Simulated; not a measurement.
# K2OsBr6, r2SCAN: a self-consistent calculation at fixed positions

Program: an electronic-structure code (development build), plane waves with its own PAW datasets. The cell is disordered. It was generated, and needn't be a real material.

## Input

Lengths are in Å, energies in eV and positions fractional. Keys for the starting density, mixing and convergence are left out.

```yaml
crystal:
  lattice:
    - [6.560833, -0.281068, 0.497315]
    - [-0.009589, 7.306849, -2.039557]
    - [-0.27111, 0.183871, 6.251708]
  atoms:
    - { symbol: K, position: [0.386019, 0.944755, 0.17016] }
    - { symbol: K, position: [0.060414, 0.641163, 0.659041] }
    - { symbol: Os, position: [0.276127, 0.18215, 0.739587], spin: 2.0 }
    - { symbol: Br, position: [0.590268, 0.82085, 0.617318] }
    - { symbol: Br, position: [0.818119, 0.326364, 0.059793] }
    - { symbol: Br, position: [0.554802, 0.533628, 0.85627] }
    - { symbol: Br, position: [0.351726, 0.409019, 0.218482] }
    - { symbol: Br, position: [0.724886, 0.26142, 0.494962] }
    - { symbol: Br, position: [0.875195, 0.82902, 0.252331] }
kpoints:
  mp_grid: { grid: [3, 3, 3], shift: [0.5, 0.0, 0.0] }
magnetization:
  spin_polarized: true
scf:
  occupations: { method: fermi_dirac }
hamiltonian:
  pseudopotentials: { kind: paw }
  xc: r2scan
basis:
  ecutwfc: 500
```

## Result

- Free energy: -31238.5927 eV per cell, -3470.9547 eV per atom (its zero depends on the PAW datasets)
- Energy extrapolated to zero smearing: -31238.4848 eV per cell
- Valence electrons: 76
- k-points at the start of the run: 14
- Spin: collinear
- Total spin moment of the cell: about 4.1 μB

Electrons near each atom are the smooth valence density's integral over a sphere (radii in Å: K 1.40, Os 1.40, Br 1.40). The spheres may overlap, only waves up to 11 Å⁻¹ are summed, and the values aren't ionic charges. The spin moments are the program's own, from other spheres that don't overlap.

| Atom | Electrons | Spin moment, μB |
|---|---|---|
| K 1 | 7.80 | 0.01 |
| K 2 | 7.79 | 0.01 |
| Os 3 | 13.98 | 3.68 |
| Br 4 | 5.95 | 0.08 |
| Br 5 | 5.90 | -0.10 |
| Br 6 | 5.92 | -0.09 |
| Br 7 | 5.99 | 0.06 |
| Br 8 | 5.93 | -0.19 |
| Br 9 | 6.02 | 0.03 |

Long-wave Fourier components of the smooth valence density, as the integral over the cell of the density times exp(-iG·r), in electrons:

| h k l | d, Å | Re | Im |
|---|---|---|---|
| 0 1 0 | 7.352 | -0.39 | -6.87 |
| 1 0 0 | 6.572 | -9.11 | -5.74 |
| 0 0 1 | 6.076 | -1.40 | 7.73 |
| 0 1 -1 | 5.353 | -7.56 | 0.29 |
| 1 -1 0 | 5.045 | 3.41 | -9.48 |
| 1 1 0 | 4.767 | -10.5 | -1.52 |
| 1 0 1 | 4.499 | 5.12 | -2.31 |
| 1 0 -1 | 4.425 | -11.7 | -2.29 |
| 1 -1 1 | 4.269 | 7.37 | 5.69 |
| 0 1 1 | 4.215 | 3.22 | -6.63 |
| 1 1 -1 | 4.041 | -0.35 | 1.52 |
| 0 2 0 | 3.676 | -9.08 | 1.90 |
| 1 -1 -1 | 3.583 | -1.94 | -7.77 |
| 0 2 -1 | 3.542 | -13.5 | 14.2 |

This state isn't known to be the ground state.
